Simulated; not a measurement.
# Ca2N5Sn2, r2SCAN: a self-consistent calculation at fixed positions

Program: an electronic-structure code (development build), plane waves with its own PAW datasets. The cell is a crystal's, with a point defect. It was generated, and needn't be a real material.

## Input

Lengths are in Å, energies in eV and positions fractional. Keys for the starting density, mixing and convergence are left out.

```yaml
crystal:
  lattice:
    - [-0.085453, 4.166419, 3.997168]
    - [4.000677, 0.033611, 3.878104]
    - [4.037279, 4.083958, -0.002992]
  atoms:
    - { symbol: Ca, position: [0.027917, 0.976833, 0.96161] }
    - { symbol: "N", position: [0.999808, 0.006332, 0.492741] }
    - { symbol: "N", position: [0.505992, 0.010243, 0.969526] }
    - { symbol: "N", position: [0.007877, 0.487201, 0.50919] }
    - { symbol: "N", position: [0.485953, 0.960688, 0.530603] }
    - { symbol: "N", position: [0.993146, 0.47638, 0.00729] }
    - { symbol: Ca, position: [0.473136, 0.498725, 0.506431] }
    - { symbol: Sn, position: [0.251845, 0.270174, 0.229618] }
    - { symbol: Sn, position: [0.70964, 0.762516, 0.775561] }
kpoints:
  mp_grid: { grid: [4, 4, 4], shift: [0.5, 0.5, 0.0] }
magnetization:
  spin_polarized: false
scf:
  occupations: { method: methfessel_paxton, width: 0.0753 }
  lower_state_search: "off"
hamiltonian:
  pseudopotentials: { kind: paw }
  xc: r2scan
basis:
  ecutwfc: 500
```

## Result

- Free energy: -17639.7763 eV per cell, -1959.9751 eV per atom (its zero depends on the PAW datasets)
- Energy extrapolated to zero smearing: -17639.7760 eV per cell
- Valence electrons: 73
- k-points at the start of the run: 32
- Spin: not polarised

Electrons near each atom are the smooth valence density's integral over a sphere (radii in Å: Ca 1.40, N 1.02, Sn 1.40). The spheres may overlap, only waves up to 11 Å⁻¹ are summed, and the values aren't ionic charges.

| Atom | Electrons |
|---|---|
| Ca 1 | 8.38 |
| N 2 | 4.73 |
| N 3 | 5.02 |
| N 4 | 4.72 |
| N 5 | 4.84 |
| N 6 | 4.79 |
| Ca 7 | 8.36 |
| Sn 8 | 12.85 |
| Sn 9 | 13.19 |

Long-wave Fourier components of the smooth valence density, as its integral over the cell times exp(-iG·r), in electrons:

| h k l | d, Å | Re | Im |
|---|---|---|---|
| 1 0 0 | 4.770 | 1.57 | -3.21 |
| 0 0 1 | 4.643 | -1.54 | 3.59 |
| 1 1 1 | 4.636 | -4.28 | 0.00 |
| 0 1 0 | 4.583 | 3.87 | 0.70 |
| 1 0 1 | 4.107 | -10.1 | -1.60 |
| 0 1 1 | 4.060 | -10.4 | 4.68 |
| 1 1 0 | 3.937 | -18.1 | -1.39 |
| 1 -1 0 | 2.904 | 15.6 | 4.01 |
| 2 1 1 | 2.883 | 22.7 | 2.17 |
| 1 1 2 | 2.871 | 15.7 | 1.99 |
| 1 0 -1 | 2.870 | 21.7 | 3.11 |
| 0 1 -1 | 2.802 | 22.5 | -3.74 |
| 1 2 1 | 2.784 | 21.5 | 3.08 |
| 2 0 1 | 2.499 | -0.91 | -0.70 |

This state isn't known to be the ground state.
